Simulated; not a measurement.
# Ba2CuWO6, a composed functional: a self-consistent calculation at fixed positions

Program: an electronic-structure code (development build), plane waves with its own PAW datasets. The cell is strained, with displaced atoms. It was generated, and needn't be a real material.

## Input

Lengths are in Å, energies in eV and positions fractional. Keys for the starting density, mixing and convergence are left out.

```yaml
crystal:
  lattice:
    - [-0.084193, 5.513208, -0.022763]
    - [5.580003, -0.084193, -0.095708]
    - [2.82218, 2.732173, -4.443164]
  atoms:
    - { symbol: Ba, position: [0.755648, 0.257631, 0.480625] }
    - { symbol: Ba, position: [0.258456, 0.730528, 0.497909] }
    - { symbol: Cu, position: [0.001318, 0.989633, 0.987702] }
    - { symbol: W, position: [0.4788, 0.475432, 0.023206] }
    - { symbol: O, position: [0.223862, 0.260135, 0.009979] }
    - { symbol: O, position: [0.275248, 0.786096, 0.983592] }
    - { symbol: O, position: [0.736347, 0.710322, 0.025953] }
    - { symbol: O, position: [0.755552, 0.25775, 0.976184] }
    - { symbol: O, position: [0.276605, 0.281986, 0.425774] }
    - { symbol: O, position: [0.696891, 0.719909, 0.564034] }
kpoints:
  mp_grid: { grid: [4, 4, 4], shift: [0.5, 0.5, 0.5] }
magnetization:
  spin_polarized: false
scf:
  occupations: { method: methfessel_paxton, width: 0.034 }
  lower_state_search: "off"
hamiltonian:
  pseudopotentials: { kind: paw }
  xc: { exchange: rpbe, correlation: pbe }
basis:
  ecutwfc: 420
```

## Result

- Free energy: -32367.5504 eV per cell, -3236.7550 eV per atom (its zero depends on the PAW datasets)
- Energy extrapolated to zero smearing: -32367.5504 eV per cell
- Valence electrons: 89
- k-points at the start of the run: 32
- Spin: not polarised

Electrons near each atom are the smooth valence density's integral over a sphere (radii in Å: Ba 1.40, Cu 1.40, W 1.40, O 0.95). The spheres may overlap, only waves up to 11 Å⁻¹ are summed, and the values aren't ionic charges.

| Atom | Electrons |
|---|---|
| Ba 1 | 7.43 |
| Ba 2 | 7.42 |
| Cu 3 | 18.87 |
| W 4 | 13.60 |
| O 5 | 5.76 |
| O 6 | 5.69 |
| O 7 | 5.75 |
| O 8 | 5.70 |
| O 9 | 5.85 |
| O 10 | 5.70 |

Long-wave Fourier components of the smooth valence density, as its integral over the cell times exp(-iG·r), in electrons:

| h k l | d, Å | Re | Im |
|---|---|---|---|
| 0 1 1 | 4.779 | 4.18 | 2.21 |
| 1 0 1 | 4.684 | 5.33 | 0.95 |
| 1 0 0 | 4.647 | 3.58 | -1.47 |
| 0 1 0 | 4.633 | 2.77 | -0.64 |
| 0 0 1 | 4.382 | 26.0 | -1.08 |
| 1 -1 0 | 3.981 | 24.8 | 0.31 |
| 1 1 1 | 3.861 | 24.6 | 1.75 |
| 1 -1 -1 | 2.973 | 19.8 | -0.71 |
| 1 1 2 | 2.941 | 19.3 | 2.93 |
| 1 -1 1 | 2.920 | 19.1 | -4.40 |
| 1 1 0 | 2.855 | 18.8 | -1.83 |
| 0 2 1 | 2.788 | 18.1 | 5.64 |
| 2 0 1 | 2.756 | 17.7 | 2.62 |
| 0 1 2 | 2.625 | 13.1 | 4.35 |

This state isn't known to be the ground state.
